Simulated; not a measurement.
# DyRu2Si2, PBE: a self-consistent calculation at fixed positions

Program: an electronic-structure code (development build), plane waves with its own PAW datasets. The cell is strained, with displaced atoms. It was generated, and needn't be a real material.

## Input

Lengths are in Å, energies in eV and positions fractional. Keys for the starting density, mixing and convergence are left out.

```yaml
crystal:
  lattice:
    - [0.03128, 4.142122, -0.006454]
    - [4.15207, 0.03128, -0.002315]
    - [2.094308, 2.094043, -4.719363]
  atoms:
    - { symbol: Dy, position: [0.994294, 0.995918, 0.999368] }
    - { symbol: Ru, position: [0.763032, 0.228775, 0.519516] }
    - { symbol: Ru, position: [0.243946, 0.750063, 0.510888] }
    - { symbol: Si, position: [0.352705, 0.355785, 0.303576] }
    - { symbol: Si, position: [0.663119, 0.663606, 0.698109] }
kpoints:
  mp_grid: { grid: [5, 5, 4], shift: [0.0, 0.0, 0.5] }
magnetization:
  spin_polarized: true
scf:
  occupations: { method: fermi_dirac }
hamiltonian:
  pseudopotentials: { kind: paw }
  xc: pbe
basis:
  ecutwfc: 420
```

## Result

- Free energy: -23637.7731 eV per cell, -4727.5546 eV per atom (its zero depends on the PAW datasets)
- Energy extrapolated to zero smearing: -23637.6797 eV per cell
- Valence electrons: 60
- k-points at the start of the run: 50
- Spin: collinear
- Total spin moment of the cell: about 4.7 μB

Electrons near each atom are the smooth valence density's integral over a sphere (radii in Å: Dy 1.40, Ru 1.40, Si 1.40). The spheres may overlap, only waves up to 11 Å⁻¹ are summed, and the values aren't ionic charges. The spin moments are the program's own, from other spheres that don't overlap.

| Atom | Electrons | Spin moment, μB |
|---|---|---|
| Dy 1 | 17.80 | 4.70 |
| Ru 2 | 15.79 | 0.01 |
| Ru 3 | 15.77 | 0.01 |
| Si 4 | 4.18 | 0.00 |
| Si 5 | 4.48 | 0.00 |

Long-wave Fourier components of the smooth valence density, as its integral over the cell times exp(-iG·r), in electrons:

| h k l | d, Å | Re | Im |
|---|---|---|---|
| 0 0 1 | 4.715 | -11.3 | 2.56 |
| 0 1 1 | 3.801 | 11.5 | 0.61 |
| 0 1 0 | 3.798 | 14.1 | 0.61 |
| 1 0 1 | 3.796 | 10.3 | 0.94 |
| 1 0 0 | 3.788 | 13.9 | 0.60 |
| 1 1 1 | 2.954 | -4.67 | 1.53 |
| 1 -1 0 | 2.910 | -4.36 | 1.84 |
| 1 0 2 | 2.508 | 13.8 | 0.01 |
| 0 1 2 | 2.507 | 12.2 | 0.24 |
| 1 1 2 | 2.507 | 26.3 | -1.52 |
| 0 1 -1 | 2.505 | 10.5 | -0.07 |
| 1 1 0 | 2.500 | 26.3 | 1.44 |
| 1 0 -1 | 2.500 | 11.4 | 0.26 |
| 1 -1 1 | 2.478 | 25.7 | -2.72 |

This state isn't known to be the ground state. An open f shell has many self-consistent states, and a run often ends in a higher one.
